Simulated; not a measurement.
# AsICa2La2Au2Ge2, r2SCAN: a self-consistent calculation at fixed positions

Program: an electronic-structure code (development build), plane waves with its own PAW datasets. The cell is a stack of two films. It was generated, and needn't be a real material.

## Input

Lengths are in Å, energies in eV and positions fractional. Keys for the starting density, mixing and convergence are left out.

```yaml
crystal:
  lattice:
    - [10.393264, 0.056031, -0.072598]
    - [-0.023932, -4.472692, 0.139218]
    - [-0.042928, -0.192752, 6.214962]
  atoms:
    - { symbol: As, position: [0.233363, 0.502809, 0.209744] }
    - { symbol: I, position: [0.739591, 0.487426, 0.231509] }
    - { symbol: Ca, position: [0.456913, 0.48512, 0.15884] }
    - { symbol: Ca, position: [0.003708, 0.47384, 0.256235] }
    - { symbol: La, position: [0.399436, 0.972082, 0.5518] }
    - { symbol: La, position: [0.899458, 0.976748, 0.559995] }
    - { symbol: Au, position: [0.640757, 0.478487, 0.70375] }
    - { symbol: Au, position: [0.144463, 0.976002, 0.888447] }
    - { symbol: Ge, position: [0.180879, 0.499299, 0.702989] }
    - { symbol: Ge, position: [0.661215, 0.959403, 0.884206] }
kpoints:
  mp_grid: { grid: [2, 4, 3], shift: [0.5, 0.5, 0.0] }
magnetization:
  spin_polarized: false
scf:
  occupations: { method: methfessel_paxton, width: 0.0158 }
  lower_state_search: "off"
hamiltonian:
  pseudopotentials: { kind: paw }
  xc: r2scan
basis:
  ecutwfc: 500
```

## Result

- Free energy: -63499.1251 eV per cell, -6349.9125 eV per atom (its zero depends on the PAW datasets)
- Energy extrapolated to zero smearing: -63499.1249 eV per cell
- Valence electrons: 140
- k-points at the start of the run: 12
- Spin: not polarised

Electrons near each atom are the smooth valence density's integral over a sphere (radii in Å: As 1.40, I 1.40, Ca 1.40, La 1.40, Au 1.40, Ge 1.40). The spheres may overlap, only waves up to 11 Å⁻¹ are summed, and the values aren't ionic charges.

| Atom | Electrons |
|---|---|
| As 1 | 14.29 |
| I 2 | 15.20 |
| Ca 3 | 8.67 |
| Ca 4 | 8.75 |
| La 5 | 8.10 |
| La 6 | 8.19 |
| Au 7 | 17.93 |
| Au 8 | 17.88 |
| Ge 9 | 12.84 |
| Ge 10 | 12.94 |

Long-wave Fourier components of the smooth valence density, as its integral over the cell times exp(-iG·r), in electrons:

| h k l | d, Å | Re | Im |
|---|---|---|---|
| 1 0 0 | 10.392 | -0.96 | -2.05 |
| 0 0 1 | 6.205 | 7.62 | 10.1 |
| 1 0 -1 | 5.360 | 1.10 | -0.53 |
| 1 0 1 | 5.297 | -0.88 | -9.47 |
| 2 0 0 | 5.196 | -27.9 | -38.3 |
| 0 1 0 | 4.466 | -27.5 | 2.50 |
| 1 -1 0 | 4.118 | 5.05 | -1.96 |
| 1 1 0 | 4.088 | 8.83 | -0.99 |
| 2 0 -1 | 4.010 | -40.2 | -18.9 |
| 2 0 1 | 3.958 | 24.0 | -22.8 |
| 0 1 1 | 3.736 | 3.74 | 33.2 |
| 1 -1 -1 | 3.535 | 1.58 | -6.27 |
| 0 1 -1 | 3.523 | 12.2 | -27.6 |
| 1 1 1 | 3.498 | 4.56 | 8.12 |

This state isn't known to be the ground state.
